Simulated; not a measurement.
# Pt3Ge, r2SCAN with spin-orbit coupling: a self-consistent calculation at fixed positions

Program: an electronic-structure code (development build), plane waves with its own PAW datasets. The cell is a known structure type with other elements put in, at an estimated volume. It was generated, and needn't be a real material.

## Input

Lengths are in Å, energies in eV and positions fractional. Keys for the starting density, mixing and convergence are left out.

```yaml
crystal:
  lattice:
    - [3.833373, 0.0, 0.0]
    - [0.0, 3.833373, 0.0]
    - [0.0, 0.0, 3.833373]
  atoms:
    - { symbol: Pt, position: [0.0, 0.5, 0.5] }
    - { symbol: Pt, position: [0.5, 0.0, 0.5] }
    - { symbol: Pt, position: [0.5, 0.5, 0.0] }
    - { symbol: Ge, position: [0.0, 0.0, 0.0] }
kpoints:
  mp_grid: { grid: [5, 5, 5], shift: [0.5, 0.5, 0.5] }
magnetization:
  noncollinear: true
  spin_orbit: true
scf:
  occupations: { method: fermi_dirac }
hamiltonian:
  pseudopotentials: { kind: paw_fr }
  xc: r2scan
basis:
  ecutwfc: 500
```

## Result

- Free energy: -41836.3979 eV per cell, -10459.0995 eV per atom (its zero depends on the PAW datasets)
- Energy extrapolated to zero smearing: -41836.3754 eV per cell
- Valence electrons: 68
- k-points at the start of the run: 10
- Spin: spinor wavefunctions, with every site's spin moment under 0.01 μB

Electrons near each atom are the smooth valence density's integral over a sphere (radii in Å: Pt 1.40, Ge 1.40). The spheres may overlap, only waves up to 11 Å⁻¹ are summed, and the values aren't ionic charges.

| Atom | Electrons |
|---|---|
| Pt 1 | 17.33 |
| Pt 2 | 17.33 |
| Pt 3 | 17.33 |
| Ge 4 | 13.24 |

Long-wave Fourier components of the smooth valence density, as the integral over the cell of the density times exp(-iG·r), in electrons:

| h k l | d, Å | Re | Im |
|---|---|---|---|
| 0 0 1 | 3.833 | -2.25 | 0.00 |
| 0 1 0 | 3.833 | -2.25 | 0.00 |
| 1 0 0 | 3.833 | -2.25 | 0.00 |
| 0 1 1 | 2.711 | -0.79 | 0.00 |
| 0 1 -1 | 2.711 | -0.79 | 0.00 |
| 1 0 1 | 2.711 | -0.79 | 0.00 |
| 1 0 -1 | 2.711 | -0.79 | 0.00 |
| 1 1 0 | 2.711 | -0.79 | 0.00 |
| 1 -1 0 | 2.711 | -0.79 | 0.00 |
| 1 1 1 | 2.213 | 30.5 | 0.00 |
| 1 1 -1 | 2.213 | 30.5 | 0.00 |
| 1 -1 1 | 2.213 | 30.5 | 0.00 |
| 1 -1 -1 | 2.213 | 30.5 | 0.00 |
| 0 0 2 | 1.917 | 24.7 | 0.00 |

This state isn't known to be the ground state.
